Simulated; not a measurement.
# Y2Se6Ag2Ba2, a composed functional: a self-consistent calculation at fixed positions

Program: an electronic-structure code (development build), plane waves with its own PAW datasets. The cell matches entry 1509225 of the Crystallography Open Database, at 0.992 times its volume per atom.

## Input

Lengths are in Å, energies in eV and positions fractional. Keys for the starting density, mixing and convergence are left out.

```yaml
crystal:
  lattice:
    - [4.227506, 0.0, 0.0]
    - [2.113753, -6.99598, 0.0]
    - [0.0, 0.0, -10.607162]
  atoms:
    - { symbol: "Y", position: [0.0, 0.0, 0.0] }
    - { symbol: "Y", position: [0.0, 0.0, 0.5] }
    - { symbol: Se, position: [0.63717, 0.72566, 0.95087] }
    - { symbol: Se, position: [0.36283, 0.27434, 0.45087] }
    - { symbol: Se, position: [0.36283, 0.27434, 0.04913] }
    - { symbol: Se, position: [0.63717, 0.72566, 0.54913] }
    - { symbol: Ag, position: [0.53155, 0.9369, 0.75] }
    - { symbol: Ag, position: [0.46845, 0.0631, 0.25] }
    - { symbol: Se, position: [0.0787, 0.8426, 0.25] }
    - { symbol: Se, position: [0.9213, 0.1574, 0.75] }
    - { symbol: Ba, position: [0.24967, 0.50066, 0.75] }
    - { symbol: Ba, position: [0.75033, 0.49934, 0.25] }
kpoints:
  mp_grid: { grid: [5, 3, 2], shift: [0.0, 0.0, 0.0] }
magnetization:
  spin_polarized: false
scf:
  occupations: { method: fermi_dirac }
  lower_state_search: "off"
hamiltonian:
  pseudopotentials: { kind: paw }
  xc: { exchange: { slater: 0.19, pbe: 0.81 }, correlation: pbe }
basis:
  ecutwfc: 420
```

## Result

- Free energy: -67254.0421 eV per cell, -5604.5035 eV per atom (its zero depends on the PAW datasets)
- Energy extrapolated to zero smearing: -67254.0419 eV per cell
- Valence electrons: 176
- k-points at the start of the run: 16
- Spin: not polarised

Electrons near each atom are the smooth valence density's integral over a sphere (radii in Å: Y 1.40, Se 1.40, Ag 1.40, Ba 1.40). The spheres may overlap, only waves up to 11 Å⁻¹ are summed, and the values aren't ionic charges.

| Atom | Electrons |
|---|---|
| Y 1 | 8.79 |
| Y 2 | 8.79 |
| Se 3 | 15.10 |
| Se 4 | 15.10 |
| Se 5 | 15.10 |
| Se 6 | 15.10 |
| Ag 7 | 18.20 |
| Ag 8 | 18.20 |
| Se 9 | 15.19 |
| Se 10 | 15.19 |
| Ba 11 | 7.35 |
| Ba 12 | 7.35 |

Long-wave Fourier components of the smooth valence density, as its integral over the cell times exp(-iG·r), in electrons:

| h k l | d, Å | Re | Im |
|---|---|---|---|
| 0 1 0 | 6.996 | 42.2 | 0.00 |
| 0 1 1 | 5.840 | -6.35 | 0.00 |
| 0 1 -1 | 5.840 | 6.35 | 0.00 |
| 0 0 2 | 5.304 | -12.1 | 0.00 |
| 0 1 2 | 4.226 | -23.7 | 0.00 |
| 0 1 -2 | 4.226 | -23.7 | 0.00 |
| 1 0 0 | 4.047 | -26.4 | 0.00 |
| 1 1 0 | 4.047 | -26.4 | 0.00 |
| 1 0 1 | 3.781 | -19.4 | 0.00 |
| 1 0 -1 | 3.781 | 19.4 | 0.00 |
| 1 1 1 | 3.781 | 19.4 | 0.00 |
| 1 1 -1 | 3.781 | -19.4 | 0.00 |
| 0 2 0 | 3.498 | -14.7 | 0.00 |
| 0 2 1 | 3.322 | 6.50 | 0.00 |

This state isn't known to be the ground state.
